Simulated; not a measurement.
# Ba2WNiO6, PBE: a self-consistent calculation at fixed positions

Program: an electronic-structure code (development build), plane waves with its own PAW datasets. The cell is strained, with displaced atoms. It was generated, and needn't be a real material.

## Input

Lengths are in Å, energies in eV and positions fractional. Keys for the starting density, mixing and convergence are left out.

```yaml
crystal:
  lattice:
    - [0.028844, 4.050749, 4.065367]
    - [4.007566, 0.051583, 4.042628]
    - [3.994617, 4.015061, 0.064531]
  atoms:
    - { symbol: Ba, position: [0.259965, 0.221465, 0.265688] }
    - { symbol: Ba, position: [0.732754, 0.76963, 0.731182] }
    - { symbol: W, position: [0.993967, 0.997027, 0.983663] }
    - { symbol: Ni, position: [0.508965, 0.494268, 0.486915] }
    - { symbol: O, position: [0.748227, 0.25633, 0.244441] }
    - { symbol: O, position: [0.243879, 0.735141, 0.281619] }
    - { symbol: O, position: [0.239038, 0.756633, 0.744361] }
    - { symbol: O, position: [0.786523, 0.253716, 0.724439] }
    - { symbol: O, position: [0.256413, 0.246306, 0.738207] }
    - { symbol: O, position: [0.763511, 0.773717, 0.224375] }
kpoints:
  mp_grid: { grid: [4, 4, 4], shift: [0.5, 0.5, 0.0] }
magnetization:
  spin_polarized: false
scf:
  occupations: { method: fermi_dirac }
  lower_state_search: "off"
hamiltonian:
  pseudopotentials: { kind: paw }
  xc: pbe
basis:
  ecutwfc: 420
```

## Result

- Free energy: -31534.5265 eV per cell, -3153.4527 eV per atom (its zero depends on the PAW datasets)
- Energy extrapolated to zero smearing: -31534.4491 eV per cell
- Valence electrons: 88
- k-points at the start of the run: 32
- Spin: not polarised

Electrons near each atom are the smooth valence density's integral over a sphere (radii in Å: Ba 1.40, W 1.40, Ni 1.38, O 0.95). The spheres may overlap, only waves up to 11 Å⁻¹ are summed, and the values aren't ionic charges.

| Atom | Electrons |
|---|---|
| Ba 1 | 7.45 |
| Ba 2 | 7.45 |
| W 3 | 13.26 |
| Ni 4 | 18.05 |
| O 5 | 5.69 |
| O 6 | 5.66 |
| O 7 | 5.74 |
| O 8 | 5.76 |
| O 9 | 5.68 |
| O 10 | 5.79 |

Long-wave Fourier components of the smooth valence density, as its integral over the cell times exp(-iG·r), in electrons:

| h k l | d, Å | Re | Im |
|---|---|---|---|
| 1 1 1 | 4.680 | -4.56 | 0.48 |
| 1 0 0 | 4.636 | -4.58 | 1.00 |
| 0 1 0 | 4.601 | -3.41 | -0.45 |
| 0 0 1 | 4.581 | -8.34 | -0.21 |
| 1 1 0 | 4.021 | 24.0 | 0.34 |
| 1 0 1 | 4.006 | 24.1 | 3.88 |
| 0 1 1 | 3.986 | 23.7 | 3.27 |
| 2 1 1 | 2.869 | 17.6 | 4.72 |
| 1 2 1 | 2.846 | 17.2 | 3.32 |
| 1 1 2 | 2.831 | 16.9 | 5.27 |
| 1 -1 0 | 2.821 | 17.1 | -0.69 |
| 1 0 -1 | 2.816 | 16.7 | -1.29 |
| 0 1 -1 | 2.808 | 17.3 | -0.64 |
| 2 2 1 | 2.444 | -6.85 | 0.71 |

This state isn't known to be the ground state.
